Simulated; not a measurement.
# SmCo5, PBE: a self-consistent calculation at fixed positions

Program: an electronic-structure code (development build), plane waves with its own PAW datasets. The cell is strained, with displaced atoms. It was generated, and needn't be a real material.

## Input

Lengths are in Å, energies in eV and positions fractional. Keys for the starting density, mixing and convergence are left out.

```yaml
crystal:
  lattice:
    - [5.00915, -0.015108, -0.01409]
    - [-2.517659, 4.320011, -0.008702]
    - [-0.011166, -0.014409, 4.004698]
  atoms:
    - { symbol: Sm, position: [0.995217, 0.995805, 0.970418] }
    - { symbol: Co, position: [0.330361, 0.641091, 0.007038] }
    - { symbol: Co, position: [0.691128, 0.333331, 0.031316] }
    - { symbol: Co, position: [0.491699, 0.002826, 0.504298] }
    - { symbol: Co, position: [0.508941, 0.479085, 0.49726] }
    - { symbol: Co, position: [0.958659, 0.475049, 0.469909] }
kpoints:
  mp_grid: { grid: [4, 4, 5], shift: [0.5, 0.5, 0.0] }
magnetization:
  spin_polarized: false
scf:
  occupations: { method: fermi_dirac }
  lower_state_search: "off"
hamiltonian:
  pseudopotentials: { kind: paw }
  xc: pbe
basis:
  ecutwfc: 420
```

## Result

- Free energy: -33870.1369 eV per cell, -5645.0228 eV per atom (its zero depends on the PAW datasets)
- Energy extrapolated to zero smearing: -33869.6317 eV per cell
- Valence electrons: 101
- k-points at the start of the run: 40
- Spin: not polarised

Electrons near each atom are the smooth valence density's integral over a sphere (radii in Å: Sm 1.40, Co 1.39). The spheres may overlap, only waves up to 11 Å⁻¹ are summed, and the values aren't ionic charges.

| Atom | Electrons |
|---|---|
| Sm 1 | 13.76 |
| Co 2 | 16.72 |
| Co 3 | 17.07 |
| Co 4 | 16.84 |
| Co 5 | 16.89 |
| Co 6 | 17.08 |

Long-wave Fourier components of the smooth valence density, as its integral over the cell times exp(-iG·r), in electrons:

| h k l | d, Å | Re | Im |
|---|---|---|---|
| 1 -1 0 | 4.343 | -17.8 | -3.03 |
| 1 0 0 | 4.320 | -15.8 | 4.98 |
| 0 1 0 | 4.312 | -19.2 | -5.47 |
| 0 0 1 | 4.005 | -3.43 | -3.92 |
| 1 0 -1 | 2.949 | 8.57 | -2.81 |
| 1 -1 -1 | 2.946 | 10.1 | 1.45 |
| 0 1 -1 | 2.945 | 8.44 | -2.95 |
| 1 -1 1 | 2.942 | 6.72 | 11.7 |
| 1 0 1 | 2.925 | 13.3 | -2.14 |
| 0 1 1 | 2.924 | 4.14 | 9.05 |
| 2 -1 0 | 2.505 | 18.7 | -4.51 |
| 1 -2 0 | 2.500 | 18.2 | -3.30 |
| 1 1 0 | 2.487 | 18.8 | -3.44 |
| 2 -2 0 | 2.171 | 25.7 | 2.70 |

This state isn't known to be the ground state.
